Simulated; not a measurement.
# YbSe, HSE06: a self-consistent calculation at fixed positions

Program: an electronic-structure code (development build), plane waves with its own PAW datasets. The cell is strained, with displaced atoms. It was generated, and needn't be a real material.

## Input

Lengths are in Å, energies in eV and positions fractional. Keys for the starting density, mixing and convergence are left out.

```yaml
crystal:
  lattice:
    - [0.016921, 2.982048, 2.894374]
    - [2.927282, 0.015494, 2.895801]
    - [2.917986, 2.974179, 0.02479]
  atoms:
    - { symbol: Yb, position: [0.953726, 0.034433, 0.999223] }
    - { symbol: Se, position: [0.474883, 0.539524, 0.507522] }
kpoints:
  mp_grid: { grid: [3, 3, 3], shift: [0, 0, 0] }
magnetization:
  spin_polarized: false
scf:
  occupations: { method: cold, width: 0.1596 }
hamiltonian:
  pseudopotentials: { kind: paw }
  xc: hse06
basis:
  ecutwfc: 420
```

## Result

The hybrid ran on the mesh above. Its free energy and density were then corrected to a 5×5×5 mesh, by adding the change that a PBE run showed between the two meshes.

- Free energy: -19268.5951 eV per cell, -9634.2976 eV per atom (its zero depends on the PAW datasets)
- Valence electrons: 40
- k-points at the start of the run: 14
- Spin: not polarised

Electrons near each atom are the smooth valence density's integral over a sphere (radii in Å: Yb 1.40, Se 1.40). The spheres may overlap, only waves up to 11 Å⁻¹ are summed, and the values aren't ionic charges.

| Atom | Electrons |
|---|---|
| Yb 1 | 22.14 |
| Se 2 | 15.23 |

Long-wave Fourier components of the smooth valence density, as its integral over the cell times exp(-iG·r), in electrons:

| h k l | d, Å | Re | Im |
|---|---|---|---|
| 1 1 1 | 3.396 | 5.92 | 3.04 |
| 0 1 0 | 3.372 | 5.81 | -0.89 |
| 1 0 0 | 3.369 | 5.26 | 3.21 |
| 0 0 1 | 3.357 | 5.86 | 0.65 |
| 1 0 1 | 2.970 | 26.6 | 6.00 |
| 0 1 1 | 2.914 | 26.2 | -6.56 |
| 1 1 0 | 2.882 | 26.8 | 0.23 |
| 1 1 2 | 2.083 | 20.4 | -0.43 |
| 1 -1 0 | 2.078 | 18.3 | 9.26 |
| 2 1 1 | 2.077 | 19.7 | 4.69 |
| 0 1 -1 | 2.060 | 19.9 | -4.32 |
| 1 2 1 | 2.059 | 19.6 | -4.69 |
| 1 0 -1 | 2.040 | 19.5 | 5.07 |
| 2 1 2 | 1.790 | 2.99 | 4.06 |

This state isn't known to be the ground state.
